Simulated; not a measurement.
# Ca4Co4O12, PBE +U: a self-consistent calculation at fixed positions

Program: an electronic-structure code (development build), plane waves with its own PAW datasets. The cell is a known structure type with other elements put in, at an estimated volume. It was generated, and needn't be a real material.

## Input

Lengths are in Å, energies in eV and positions fractional. Keys for the starting density, mixing and convergence are left out.

```yaml
crystal:
  lattice:
    - [4.70303455, -4.9141867, 0.0]
    - [1.56767818, 4.9141867, 0.0]
    - [0.0, 0.0, -7.27432088]
  atoms:
    - { symbol: Ca, position: [0.1254, 0.6238, 0.75], spin: 0.0 }
    - { symbol: Ca, position: [0.6254, 0.1238, 0.75], spin: 0.0 }
    - { symbol: Ca, position: [0.3746, 0.8762, 0.25], spin: 0.0 }
    - { symbol: Ca, position: [0.8746, 0.3762, 0.25], spin: 0.0 }
    - { symbol: Co, position: [0.0, 0.0, 0.0], spin: 3.0 }
    - { symbol: Co, position: [0.5, 0.5, 0.0], spin: 3.0 }
    - { symbol: Co, position: [0.0, 0.0, 0.5], spin: -3.0 }
    - { symbol: Co, position: [0.5, 0.5, 0.5], spin: -3.0 }
    - { symbol: O, position: [0.46105, 0.61685, 0.75], spin: 0.0 }
    - { symbol: O, position: [0.96105, 0.11685, 0.75], spin: 0.0 }
    - { symbol: O, position: [0.03895, 0.88315, 0.25], spin: 0.0 }
    - { symbol: O, position: [0.53895, 0.38315, 0.25], spin: 0.0 }
    - { symbol: O, position: [0.3171, 0.0487, 0.5548], spin: 0.0 }
    - { symbol: O, position: [0.8171, 0.5487, 0.5548], spin: 0.0 }
    - { symbol: O, position: [0.1829, 0.4513, 0.0548], spin: 0.0 }
    - { symbol: O, position: [0.6829, 0.9513, 0.0548], spin: 0.0 }
    - { symbol: O, position: [0.1829, 0.4513, 0.4452], spin: 0.0 }
    - { symbol: O, position: [0.6829, 0.9513, 0.4452], spin: 0.0 }
    - { symbol: O, position: [0.3171, 0.0487, 0.9452], spin: 0.0 }
    - { symbol: O, position: [0.8171, 0.5487, 0.9452], spin: 0.0 }
kpoints:
  mp_grid: { grid: [3, 4, 3], shift: [0.5, 0.5, 0.0] }
magnetization:
  spin_polarized: true
scf:
  occupations: { method: gaussian, width: 0.0291 }
hamiltonian:
  pseudopotentials: { kind: paw }
  xc: pbe
  hubbard:
    projectors: all-electron-ortho-atomic
    sites: [{ species: Co, l: d, u_eff: 3.13 }]
basis:
  ecutwfc: 420
```

## Result

- Free energy: -34575.9201 eV per cell, -1728.7960 eV per atom (its zero depends on the PAW datasets)
- Energy extrapolated to zero smearing: -34575.9201 eV per cell
- Valence electrons: 180
- k-points at the start of the run: 18
- Spin: collinear
- Total spin moment of the cell: about 0.0 μB

Electrons near each atom are the smooth valence density's integral over a sphere (radii in Å: Ca 1.40, Co 1.39, O 0.95). The spheres may overlap, only waves up to 11 Å⁻¹ are summed, and the values aren't ionic charges. The spin moments are the program's own, from other spheres that don't overlap.

| Atom | Electrons | Spin moment, μB |
|---|---|---|
| Ca 1 | 8.68 | 0.00 |
| Ca 2 | 8.68 | 0.00 |
| Ca 3 | 8.68 | 0.00 |
| Ca 4 | 8.68 | 0.00 |
| Co 5 | 16.75 | 1.46 |
| Co 6 | 16.75 | 1.46 |
| Co 7 | 16.75 | -1.46 |
| Co 8 | 16.75 | -1.46 |
| O 9 | 5.62 | 0.00 |
| O 10 | 5.62 | 0.00 |
| O 11 | 5.62 | 0.00 |
| O 12 | 5.62 | 0.00 |
| O 13 | 5.56 | 0.21 |
| O 14 | 5.56 | 0.21 |
| O 15 | 5.56 | -0.21 |
| O 16 | 5.56 | -0.21 |
| O 17 | 5.56 | 0.21 |
| O 18 | 5.56 | 0.21 |
| O 19 | 5.56 | -0.21 |
| O 20 | 5.56 | -0.21 |

Long-wave Fourier components of the smooth valence density, as the integral over the cell of the density times exp(-iG·r), in electrons:

| h k l | d, Å | Re | Im |
|---|---|---|---|
| 1 -1 0 | 4.914 | 35.4 | 0.00 |
| 1 -1 1 | 4.072 | -3.59 | 0.00 |
| 1 -1 -1 | 4.072 | 3.59 | 0.00 |
| 0 0 2 | 3.637 | 38.1 | 0.00 |
| 2 0 0 | 2.987 | 41.0 | 0.00 |
| 1 1 0 | 2.987 | 41.0 | 0.00 |
| 1 -1 2 | 2.924 | 57.9 | 0.00 |
| 1 -1 -2 | 2.924 | 57.9 | 0.00 |
| 2 0 1 | 2.763 | 4.66 | 0.00 |
| 2 0 -1 | 2.763 | -4.66 | 0.00 |
| 1 1 1 | 2.763 | -4.66 | 0.00 |
| 1 1 -1 | 2.763 | 4.66 | 0.00 |
| 2 -2 0 | 2.457 | 27.2 | 0.00 |
| 2 -2 1 | 2.328 | -15.1 | 0.00 |

This state isn't known to be the ground state.
